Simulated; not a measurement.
# CDy3In, r2SCAN +U: a self-consistent calculation at fixed positions

Program: an electronic-structure code (development build), plane waves with its own PAW datasets. The cell is a known structure type with other elements put in, at an estimated volume. It was generated, and needn't be a real material.

## Input

Lengths are in Å, energies in eV and positions fractional. Keys for the starting density, mixing and convergence are left out.

```yaml
crystal:
  lattice:
    - [4.91718141, 0.0, 0.0]
    - [0.0, 4.91718141, 0.0]
    - [0.0, 0.0, 4.91718141]
  atoms:
    - { symbol: C, position: [0.5, 0.5, 0.5], spin: 0.0 }
    - { symbol: Dy, position: [0.5, 0.5, 0.0], spin: 3.5 }
    - { symbol: Dy, position: [0.0, 0.5, 0.5], spin: 3.5 }
    - { symbol: Dy, position: [0.5, 0.0, 0.5], spin: 3.5 }
    - { symbol: In, position: [0.0, 0.0, 0.0], spin: 0.0 }
  symmetry: { detect: false, time_reversal: true }
kpoints:
  mp_grid: { grid: [4, 4, 4], shift: [0.5, 0.5, 0.5] }
magnetization:
  spin_polarized: true
scf:
  occupations: { method: fermi_dirac, width: 0.042 }
hamiltonian:
  pseudopotentials: { kind: paw }
  xc: r2scan
  hubbard:
    projectors: all-electron-ortho-atomic
    sites: [{ species: Dy, l: f, u_eff: 3.23 }]
basis:
  ecutwfc: 500
```

## Result

- Free energy: -37720.5281 eV per cell, -7544.1056 eV per atom (its zero depends on the PAW datasets)
- Energy extrapolated to zero smearing: -37720.5276 eV per cell
- Valence electrons: 77
- k-points at the start of the run: 32
- Spin: collinear
- Total spin moment of the cell: about 15.0 μB

Electrons near each atom are the smooth valence density's integral over a sphere (radii in Å: C 1.06, Dy 1.40, In 1.40). The spheres may overlap, only waves up to 11 Å⁻¹ are summed, and the values aren't ionic charges. The spin moments are the program's own, from other spheres that don't overlap.

| Atom | Electrons | Spin moment, μB |
|---|---|---|
| C 1 | 3.78 | -0.13 |
| Dy 2 | 17.73 | 4.98 |
| Dy 3 | 17.73 | 4.98 |
| Dy 4 | 17.73 | 4.98 |
| In 5 | 11.50 | -0.09 |

Long-wave Fourier components of the smooth valence density, as its integral over the cell times exp(-iG·r), in electrons:

| h k l | d, Å | Re | Im |
|---|---|---|---|
| 0 0 1 | 4.917 | -9.22 | 0.00 |
| 0 1 0 | 4.917 | -9.21 | 0.00 |
| 1 0 0 | 4.917 | -9.21 | 0.00 |
| 0 1 1 | 3.477 | -2.25 | 0.00 |
| 0 1 -1 | 3.477 | -2.25 | 0.00 |
| 1 0 1 | 3.477 | -2.26 | 0.00 |
| 1 0 -1 | 3.477 | -2.26 | 0.00 |
| 1 1 0 | 3.477 | -2.24 | 0.00 |
| 1 -1 0 | 3.477 | -2.24 | 0.00 |
| 1 1 1 | 2.839 | 40.7 | 0.00 |
| 1 1 -1 | 2.839 | 40.7 | 0.00 |
| 1 -1 1 | 2.839 | 40.7 | 0.00 |
| 1 -1 -1 | 2.839 | 40.7 | 0.00 |
| 0 0 2 | 2.459 | 39.9 | 0.00 |

This state isn't known to be the ground state. An open f shell has many self-consistent states, and a run often ends in a higher one.
